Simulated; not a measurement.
# Co2Ge6Mo2, r2SCAN: a self-consistent calculation at fixed positions

Program: an electronic-structure code (development build), plane waves with its own PAW datasets. The cell is a known structure type with other elements put in, at an estimated volume. It was generated, and needn't be a real material.

## Input

Lengths are in Å, energies in eV and positions fractional. Keys for the starting density, mixing and convergence are left out.

```yaml
crystal:
  lattice:
    - [3.773908, 0.0, 0.0]
    - [1.886954, -10.893434, 0.0]
    - [0.0, 0.0, -3.699423]
  atoms:
    - { symbol: Co, position: [0.205, 0.59, 0.75] }
    - { symbol: Co, position: [0.795, 0.41, 0.25] }
    - { symbol: Ge, position: [0.653, 0.694, 0.75] }
    - { symbol: Ge, position: [0.347, 0.306, 0.25] }
    - { symbol: Mo, position: [0.928, 0.144, 0.75] }
    - { symbol: Mo, position: [0.072, 0.856, 0.25] }
    - { symbol: Ge, position: [0.326, 0.348, 0.75] }
    - { symbol: Ge, position: [0.674, 0.652, 0.25] }
    - { symbol: Ge, position: [0.525, 0.95, 0.75] }
    - { symbol: Ge, position: [0.475, 0.05, 0.25] }
kpoints:
  mp_grid: { grid: [5, 2, 5], shift: [0.5, 0.5, 0.0] }
magnetization:
  spin_polarized: false
scf:
  occupations: { method: fermi_dirac }
  lower_state_search: "off"
hamiltonian:
  pseudopotentials: { kind: paw }
  xc: r2scan
basis:
  ecutwfc: 500
```

## Result

- Free energy: -45995.9003 eV per cell, -4599.5900 eV per atom (its zero depends on the PAW datasets)
- Energy extrapolated to zero smearing: -45995.7194 eV per cell
- Valence electrons: 146
- k-points at the start of the run: 15
- Spin: not polarised

Electrons near each atom are the smooth valence density's integral over a sphere (radii in Å: Co 1.39, Ge 1.40, Mo 1.40). The spheres may overlap, only waves up to 11 Å⁻¹ are summed, and the values aren't ionic charges.

| Atom | Electrons |
|---|---|
| Co 1 | 16.88 |
| Co 2 | 16.88 |
| Ge 3 | 14.65 |
| Ge 4 | 14.65 |
| Mo 5 | 12.38 |
| Mo 6 | 12.38 |
| Ge 7 | 14.37 |
| Ge 8 | 14.37 |
| Ge 9 | 13.67 |
| Ge 10 | 13.67 |

Long-wave Fourier components of the smooth valence density, as its integral over the cell times exp(-iG·r), in electrons:

| h k l | d, Å | Re | Im |
|---|---|---|---|
| 0 1 0 | 10.893 | -10.8 | 0.00 |
| 0 2 0 | 5.447 | 0.72 | 0.00 |
| 1 0 0 | 3.719 | -19.0 | 0.00 |
| 1 1 0 | 3.719 | -19.0 | 0.00 |
| 0 3 0 | 3.631 | 38.6 | 0.00 |
| 0 1 1 | 3.503 | -9.69 | 0.00 |
| 0 1 -1 | 3.503 | 9.69 | 0.00 |
| 1 2 0 | 3.349 | 5.59 | 0.00 |
| 1 -1 0 | 3.349 | 5.59 | 0.00 |
| 0 2 1 | 3.060 | 21.2 | 0.00 |
| 0 2 -1 | 3.060 | -21.2 | 0.00 |
| 1 3 0 | 2.853 | -12.9 | 0.00 |
| 1 -2 0 | 2.853 | -12.9 | 0.00 |
| 0 4 0 | 2.723 | -33.5 | 0.00 |

This state isn't known to be the ground state.
